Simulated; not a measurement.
# YTiO3, BLYP: a self-consistent calculation at fixed positions

Program: an electronic-structure code (development build), plane waves with its own PAW datasets. The cell is a known structure type with other elements put in, at an estimated volume. It was generated, and needn't be a real material.

## Input

Lengths are in Å, energies in eV and positions fractional. Keys for the starting density, mixing and convergence are left out.

```yaml
crystal:
  lattice:
    - [3.78147813, 0.0, 0.0]
    - [0.0, 3.78147813, 0.0]
    - [0.0, 0.0, 3.78147813]
  atoms:
    - { symbol: "Y", position: [0.0, 0.0, 0.0] }
    - { symbol: Ti, position: [0.5, 0.5, 0.5] }
    - { symbol: O, position: [0.5, 0.5, 0.0] }
    - { symbol: O, position: [0.0, 0.5, 0.5] }
    - { symbol: O, position: [0.5, 0.0, 0.5] }
kpoints:
  mp_grid: { grid: [5, 5, 5], shift: [0.0, 0.0, 0.0] }
magnetization:
  spin_polarized: false
scf:
  occupations: { method: fermi_dirac }
  lower_state_search: "off"
hamiltonian:
  pseudopotentials: { kind: paw }
  xc: blyp
basis:
  ecutwfc: 420
```

## Result

- Free energy: -8082.6624 eV per cell, -1616.5325 eV per atom (its zero depends on the PAW datasets)
- Energy extrapolated to zero smearing: -8082.6233 eV per cell
- Valence electrons: 41
- k-points at the start of the run: 10
- Spin: not polarised

Electrons near each atom are the smooth valence density's integral over a sphere (radii in Å: Y 1.40, Ti 1.40, O 0.95). The spheres may overlap, only waves up to 11 Å⁻¹ are summed, and the values aren't ionic charges.

| Atom | Electrons |
|---|---|
| Y 1 | 8.75 |
| Ti 2 | 12.90 |
| O 3 | 5.83 |
| O 4 | 5.83 |
| O 5 | 5.83 |

Long-wave Fourier components of the smooth valence density, as the integral over the cell of the density times exp(-iG·r), in electrons:

| h k l | d, Å | Re | Im |
|---|---|---|---|
| 0 0 1 | 3.781 | -7.07 | 0.00 |
| 0 1 0 | 3.781 | -7.07 | 0.00 |
| 1 0 0 | 3.781 | -7.07 | 0.00 |
| 0 1 1 | 2.674 | 7.00 | 0.00 |
| 0 1 -1 | 2.674 | 7.00 | 0.00 |
| 1 0 1 | 2.674 | 7.00 | 0.00 |
| 1 0 -1 | 2.674 | 7.00 | 0.00 |
| 1 1 0 | 2.674 | 7.00 | 0.00 |
| 1 -1 0 | 2.674 | 7.00 | 0.00 |
| 1 1 1 | 2.183 | 8.29 | 0.00 |
| 1 1 -1 | 2.183 | 8.29 | 0.00 |
| 1 -1 1 | 2.183 | 8.29 | 0.00 |
| 1 -1 -1 | 2.183 | 8.29 | 0.00 |
| 0 0 2 | 1.891 | 15.5 | 0.00 |

This state isn't known to be the ground state.
